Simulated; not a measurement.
# Sr4Cl8, r2SCAN: a self-consistent calculation at fixed positions

Program: an electronic-structure code (development build), plane waves with its own PAW datasets. The cell is a slab in vacuum. It was generated, and needn't be a real material.

## Input

Lengths are in Å, energies in eV and positions fractional. Keys for the starting density, mixing and convergence are left out.

```yaml
crystal:
  lattice:
    - [4.911132, 0.0, 0.0]
    - [2.436051, -4.192335, 0.0]
    - [0.0, 0.0, 26.772035]
  atoms:
    - { symbol: Sr, position: [0.166719, 0.141883, 0.065151] }
    - { symbol: Sr, position: [0.492741, 0.494773, 0.226032] }
    - { symbol: Sr, position: [0.814495, 0.853765, 0.365217] }
    - { symbol: Sr, position: [0.186719, 0.218752, 0.529757] }
    - { symbol: Cl, position: [0.535193, 0.46287, 0.107267] }
    - { symbol: Cl, position: [0.891247, 0.853063, 0.262283] }
    - { symbol: Cl, position: [0.173038, 0.22443, 0.412643] }
    - { symbol: Cl, position: [0.525043, 0.585429, 0.552235] }
    - { symbol: Cl, position: [0.796863, 0.883659, 0.037823] }
    - { symbol: Cl, position: [0.15043, 0.165561, 0.180589] }
    - { symbol: Cl, position: [0.529446, 0.526832, 0.333313] }
    - { symbol: Cl, position: [0.858261, 0.876788, 0.478349] }
kpoints:
  mp_grid: { grid: [4, 4, 1], shift: [0.0, 0.0, 0.0] }
magnetization:
  spin_polarized: false
scf:
  occupations: { method: fermi_dirac }
  lower_state_search: "off"
hamiltonian:
  pseudopotentials: { kind: paw }
  xc: r2scan
basis:
  ecutwfc: 500
```

## Result

- Free energy: -22920.8812 eV per cell, -1910.0734 eV per atom (its zero depends on the PAW datasets)
- Energy extrapolated to zero smearing: -22920.8812 eV per cell
- Valence electrons: 96
- k-points at the start of the run: 10
- Spin: not polarised

Electrons near each atom are the smooth valence density's integral over a sphere (radii in Å: Sr 1.40, Cl 1.28). The spheres may overlap, only waves up to 11 Å⁻¹ are summed, and the values aren't ionic charges.

| Atom | Electrons |
|---|---|
| Sr 1 | 7.98 |
| Sr 2 | 7.98 |
| Sr 3 | 8.01 |
| Sr 4 | 7.96 |
| Cl 5 | 6.28 |
| Cl 6 | 6.33 |
| Cl 7 | 6.26 |
| Cl 8 | 6.29 |
| Cl 9 | 6.29 |
| Cl 10 | 6.26 |
| Cl 11 | 6.32 |
| Cl 12 | 6.26 |

Long-wave Fourier components of the smooth valence density, as its integral over the cell times exp(-iG·r), in electrons:

| h k l | d, Å | Re | Im |
|---|---|---|---|
| 0 0 1 | 26.772 | -14.0 | -46.8 |
| 0 0 2 | 13.386 | 13.2 | -8.02 |
| 0 0 3 | 8.924 | -6.55 | -6.65 |
| 0 0 4 | 6.693 | 7.17 | -17.5 |
| 0 0 5 | 5.354 | -2.00 | -0.68 |
| 0 0 6 | 4.462 | -4.96 | -24.5 |
| 1 0 0 | 4.246 | 0.69 | 0.66 |
| 1 1 0 | 4.229 | 0.62 | -1.24 |
| 1 0 1 | 4.194 | 1.47 | -0.16 |
| 1 0 -1 | 4.194 | -4.49 | -1.53 |
| 0 1 0 | 4.192 | 2.21 | -2.22 |
| 1 1 1 | 4.177 | 8.35 | -6.91 |
| 1 1 -1 | 4.177 | 1.40 | 3.51 |
| 0 1 1 | 4.142 | 2.55 | -2.85 |

This state isn't known to be the ground state.
